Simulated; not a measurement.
# Hg4Lu4, r2SCAN: a self-consistent calculation at fixed positions

Program: an electronic-structure code (development build), plane waves with its own PAW datasets. The cell is strained, with displaced atoms. It was generated, and needn't be a real material.

## Input

Lengths are in Å, energies in eV and positions fractional. Keys for the starting density, mixing and convergence are left out.

```yaml
crystal:
  lattice:
    - [7.080548, 0.05768, 0.425344]
    - [0.05768, 7.393156, 0.089086]
    - [0.212672, 0.044543, 3.586339]
  atoms:
    - { symbol: Hg, position: [0.995909, 0.00037, 0.917961] }
    - { symbol: Hg, position: [0.005316, 0.503524, 0.028189] }
    - { symbol: Hg, position: [0.506494, 0.988376, 0.051395] }
    - { symbol: Hg, position: [0.479634, 0.463763, 0.99891] }
    - { symbol: Lu, position: [0.2827, 0.250327, 0.506876] }
    - { symbol: Lu, position: [0.258422, 0.740538, 0.473309] }
    - { symbol: Lu, position: [0.77541, 0.281406, 0.484966] }
    - { symbol: Lu, position: [0.762351, 0.708467, 0.470128] }
kpoints:
  mp_grid: { grid: [3, 3, 5], shift: [0.0, 0.0, 0.0] }
magnetization:
  spin_polarized: false
scf:
  occupations: { method: tetrahedron }
  lower_state_search: "off"
hamiltonian:
  pseudopotentials: { kind: paw }
  xc: r2scan
basis:
  ecutwfc: 500
```

## Result

- Free energy: -114288.7022 eV per cell, -14286.0878 eV per atom (its zero depends on the PAW datasets)
- Valence electrons: 180
- k-points at the start of the run: 23
- Spin: not polarised

Electrons near each atom are the smooth valence density's integral over a sphere (radii in Å: Hg 1.40, Lu 1.40). The spheres may overlap, only waves up to 11 Å⁻¹ are summed, and the values aren't ionic charges.

| Atom | Electrons |
|---|---|
| Hg 1 | 18.70 |
| Hg 2 | 18.91 |
| Hg 3 | 18.72 |
| Hg 4 | 18.89 |
| Lu 5 | 22.91 |
| Lu 6 | 22.82 |
| Lu 7 | 22.88 |
| Lu 8 | 22.86 |

Long-wave Fourier components of the smooth valence density, as its integral over the cell times exp(-iG·r), in electrons:

| h k l | d, Å | Re | Im |
|---|---|---|---|
| 0 1 0 | 7.391 | -11.5 | -2.83 |
| 1 0 0 | 7.042 | -0.32 | -1.57 |
| 1 1 0 | 5.134 | -1.57 | -0.21 |
| 1 -1 0 | 5.064 | -1.48 | -8.96 |
| 0 2 0 | 3.696 | -15.6 | 3.48 |
| 0 0 1 | 3.566 | -20.2 | -7.55 |
| 2 0 0 | 3.521 | -15.8 | 20.5 |
| 1 0 1 | 3.346 | 1.97 | 6.69 |
| 1 2 0 | 3.291 | 3.09 | -5.61 |
| 1 -2 0 | 3.254 | 1.65 | 10.4 |
| 0 1 1 | 3.241 | 13.0 | 4.97 |
| 2 1 0 | 3.196 | 18.5 | -8.15 |
| 0 1 -1 | 3.183 | 1.52 | -6.96 |
| 2 -1 0 | 3.162 | 0.70 | -1.31 |

This state isn't known to be the ground state.
